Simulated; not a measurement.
# Eu, a composed functional: a self-consistent calculation at fixed positions

Program: an electronic-structure code (development build), plane waves with its own PAW datasets. The cell matches entry 9008534 of the Crystallography Open Database, at 1.035 times its volume per atom.

## Input

Lengths are in Å, energies in eV and positions fractional. Keys for the starting density, mixing and convergence are left out.

```yaml
crystal:
  lattice:
    - [-2.301695, 2.301695, 2.301695]
    - [2.301695, -2.301695, 2.301695]
    - [2.301695, 2.301695, -2.301695]
  atoms:
    - { symbol: Eu, position: [0.0, 0.0, 0.0] }
kpoints:
  mp_grid: { grid: [6, 6, 6], shift: [0.5, 0.5, 0.5] }
magnetization:
  spin_polarized: false
scf:
  occupations: { method: fermi_dirac, width: 0.0525 }
  lower_state_search: "off"
hamiltonian:
  pseudopotentials: { kind: paw }
  xc: { exchange: { rpw86: 0.66, slater: 0.34 }, correlation: lda }
basis:
  ecutwfc: 420
```

## Result

- Free energy: -8780.2383 eV per cell, -8780.2383 eV per atom (its zero depends on the PAW datasets)
- Energy extrapolated to zero smearing: -8780.0240 eV per cell
- Valence electrons: 17
- k-points at the start of the run: 14
- Spin: not polarised

Electrons near each atom are the smooth valence density's integral over a sphere (radii in Å: Eu 1.40). The spheres may overlap, only waves up to 11 Å⁻¹ are summed, and the values aren't ionic charges.

| Atom | Electrons |
|---|---|
| Eu 1 | 14.67 |

Long-wave Fourier components of the smooth valence density, as its integral over the cell times exp(-iG·r), in electrons:

| h k l | d, Å | Re | Im |
|---|---|---|---|
| 0 0 1 | 3.255 | 10.3 | 0.00 |
| 0 1 0 | 3.255 | 10.3 | 0.00 |
| 0 1 -1 | 3.255 | 10.3 | 0.00 |
| 1 0 0 | 3.255 | 10.3 | 0.00 |
| 1 0 -1 | 3.255 | 10.3 | 0.00 |
| 1 -1 0 | 3.255 | 10.3 | 0.00 |
| 1 1 -1 | 2.302 | 7.41 | 0.00 |
| 1 -1 1 | 2.302 | 7.41 | 0.00 |
| 1 -1 -1 | 2.302 | 7.41 | 0.00 |
| 0 1 1 | 1.879 | 5.39 | 0.00 |
| 0 1 -2 | 1.879 | 5.39 | 0.00 |
| 1 0 -2 | 1.879 | 5.39 | 0.00 |
| 1 1 -2 | 1.879 | 5.39 | 0.00 |
| 1 -2 0 | 1.879 | 5.39 | 0.00 |

A later search on this cell and these settings reached a state 371 meV per atom lower, so the state above isn't the ground state.
